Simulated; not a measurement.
# Yb4Ge8Ni4, r2SCAN: a self-consistent calculation at fixed positions

Program: an electronic-structure code (development build), plane waves with its own PAW datasets. The cell matches entry 4310639 of the Crystallography Open Database, at 0.977 times its volume per atom.

## Input

Lengths are in Å, energies in eV and positions fractional. Keys for the starting density, mixing and convergence are left out.

```yaml
crystal:
  lattice:
    - [-2.03119611, 4.18182764, 7.81565161]
    - [2.03119611, -4.18182764, 7.81565161]
    - [2.03119611, 4.18182764, -7.81565161]
  atoms:
    - { symbol: Yb, position: [0.29667, 0.29667, 0.0] }
    - { symbol: Yb, position: [0.70333, 0.70333, 0.0] }
    - { symbol: Yb, position: [0.73885, 0.5, 0.23885] }
    - { symbol: Yb, position: [0.26115, 0.5, 0.76115] }
    - { symbol: Ge, position: [0.6464, 0.30344, 0.34296] }
    - { symbol: Ge, position: [0.96048, 0.30344, 0.65704] }
    - { symbol: Ge, position: [0.3536, 0.69656, 0.65704] }
    - { symbol: Ge, position: [0.03952, 0.69656, 0.34296] }
    - { symbol: Ge, position: [0.07936, 0.07936, 0.0] }
    - { symbol: Ge, position: [0.92064, 0.92064, 0.0] }
    - { symbol: Ge, position: [0.42308, 0.92308, 0.5] }
    - { symbol: Ge, position: [0.57692, 0.07692, 0.5] }
    - { symbol: Ni, position: [0.39905, 0.14754, 0.25151] }
    - { symbol: Ni, position: [0.89603, 0.14754, 0.74849] }
    - { symbol: Ni, position: [0.60095, 0.85246, 0.74849] }
    - { symbol: Ni, position: [0.10397, 0.85246, 0.25151] }
kpoints:
  mp_grid: { grid: [3, 5, 5], shift: [0.5, 0.5, 0.5] }
magnetization:
  spin_polarized: false
scf:
  occupations: { method: gaussian, width: 0.0226 }
  lower_state_search: standard
hamiltonian:
  pseudopotentials: { kind: paw }
  xc: r2scan
basis:
  ecutwfc: 500
```

## Result

- Free energy: -113037.6543 eV per cell, -7064.8534 eV per atom (its zero depends on the PAW datasets)
- Energy extrapolated to zero smearing: -113037.6532 eV per cell
- Valence electrons: 280
- k-points at the start of the run: 38
- Spin: not polarised

Electrons near each atom are the smooth valence density's integral over a sphere (radii in Å: Yb 1.40, Ge 1.40, Ni 1.38). The spheres may overlap, only waves up to 11 Å⁻¹ are summed, and the values aren't ionic charges.

| Atom | Electrons |
|---|---|
| Yb 1 | 22.22 |
| Yb 2 | 22.22 |
| Yb 3 | 22.07 |
| Yb 4 | 22.07 |
| Ge 5 | 13.29 |
| Ge 6 | 13.29 |
| Ge 7 | 13.29 |
| Ge 8 | 13.29 |
| Ge 9 | 13.09 |
| Ge 10 | 13.09 |
| Ge 11 | 13.33 |
| Ge 12 | 13.33 |
| Ni 13 | 18.07 |
| Ni 14 | 18.07 |
| Ni 15 | 18.07 |
| Ni 16 | 18.07 |

Long-wave Fourier components of the smooth valence density, as the integral over the cell of the density times exp(-iG·r), in electrons:

| h k l | d, Å | Re | Im |
|---|---|---|---|
| 1 1 -1 | 7.816 | -23.7 | 0.00 |
| 0 1 -1 | 7.374 | -7.18 | 0.00 |
| 1 0 0 | 7.374 | -7.18 | 0.00 |
| 1 2 -2 | 4.422 | 5.62 | 0.00 |
| 2 1 -1 | 4.422 | 5.62 | 0.00 |
| 1 -1 1 | 4.182 | -33.9 | 0.00 |
| 0 1 0 | 3.932 | 12.5 | 0.00 |
| 1 0 -1 | 3.932 | 12.5 | 0.00 |
| 2 2 -2 | 3.908 | -6.23 | 0.00 |
| 0 2 -2 | 3.687 | -13.0 | 0.00 |
| 2 0 0 | 3.687 | -13.0 | 0.00 |
| 0 0 1 | 3.654 | 14.8 | 0.00 |
| 1 -1 0 | 3.654 | 14.8 | 0.00 |
| 0 2 -1 | 3.310 | -9.23 | 0.00 |

This state isn't known to be the ground state. Spin polarisation was switched off, and a magnetic state may lie much lower.
